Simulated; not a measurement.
# Dy2Cr2O8, r2SCAN: a self-consistent calculation at fixed positions

Program: an electronic-structure code (development build), plane waves with its own PAW datasets. The cell is strained, with displaced atoms. It was generated, and needn't be a real material.

## Input

Lengths are in Å, energies in eV and positions fractional. Keys for the starting density, mixing and convergence are left out.

```yaml
crystal:
  lattice:
    - [-3.55501, 3.528018, 3.153179]
    - [3.511183, -3.472614, 3.040205]
    - [3.569519, 3.487124, -3.090102]
  atoms:
    - { symbol: Dy, position: [0.005082, 0.008675, 0.006382] }
    - { symbol: Dy, position: [0.742616, 0.248896, 0.505275] }
    - { symbol: Cr, position: [0.495219, 0.49066, 0.994758] }
    - { symbol: Cr, position: [0.254226, 0.747222, 0.501002] }
    - { symbol: O, position: [0.504083, 0.336695, 0.177554] }
    - { symbol: O, position: [0.092341, 0.408193, 0.316789] }
    - { symbol: O, position: [0.140155, 0.319121, 0.80937] }
    - { symbol: O, position: [0.069474, 0.747334, 0.670067] }
    - { symbol: O, position: [0.225381, 0.908213, 0.312346] }
    - { symbol: O, position: [0.671029, 0.493386, 0.817313] }
    - { symbol: O, position: [0.593572, 0.907692, 0.675771] }
    - { symbol: O, position: [0.670203, 0.852205, 0.188318] }
kpoints:
  mp_grid: { grid: [4, 4, 4], shift: [0.5, 0.5, 0.5] }
magnetization:
  spin_polarized: false
scf:
  occupations: { method: gaussian, width: 0.1196 }
  lower_state_search: standard
hamiltonian:
  pseudopotentials: { kind: paw }
  xc: r2scan
basis:
  ecutwfc: 500
```

## Result

- Free energy: -32551.8137 eV per cell, -2712.6511 eV per atom (its zero depends on the PAW datasets)
- Energy extrapolated to zero smearing: -32551.7084 eV per cell
- Valence electrons: 116
- k-points at the start of the run: 32
- Spin: not polarised

Electrons near each atom are the smooth valence density's integral over a sphere (radii in Å: Dy 1.40, Cr 1.40, O 0.95). The spheres may overlap, only waves up to 11 Å⁻¹ are summed, and the values aren't ionic charges.

| Atom | Electrons |
|---|---|
| Dy 1 | 17.91 |
| Dy 2 | 17.90 |
| Cr 3 | 16.78 |
| Cr 4 | 17.14 |
| O 5 | 5.89 |
| O 6 | 5.84 |
| O 7 | 5.78 |
| O 8 | 5.77 |
| O 9 | 5.81 |
| O 10 | 5.79 |
| O 11 | 5.84 |
| O 12 | 5.74 |

Long-wave Fourier components of the smooth valence density, as the integral over the cell of the density times exp(-iG·r), in electrons:

| h k l | d, Å | Re | Im |
|---|---|---|---|
| 0 0 1 | 4.994 | -0.71 | 0.10 |
| 1 -1 0 | 4.972 | 0.80 | 0.30 |
| 1 0 -1 | 4.694 | 4.65 | -2.60 |
| 1 0 0 | 4.684 | 2.17 | 1.57 |
| 0 1 0 | 4.629 | 1.66 | -3.07 |
| 0 1 -1 | 4.601 | 1.90 | 1.54 |
| 1 -1 -1 | 3.540 | 54.8 | 0.58 |
| 1 -1 1 | 3.507 | 54.7 | -1.07 |
| 1 1 -1 | 3.096 | -1.31 | -0.95 |
| 2 -1 -1 | 2.835 | -5.49 | -3.30 |
| 2 -1 0 | 2.824 | -2.27 | 3.07 |
| 1 0 -2 | 2.824 | -4.91 | -2.54 |
| 1 0 1 | 2.817 | -4.20 | 2.30 |
| 0 1 1 | 2.814 | -2.43 | -6.49 |

This state isn't known to be the ground state. Spin polarisation was switched off, and a magnetic state may lie much lower.
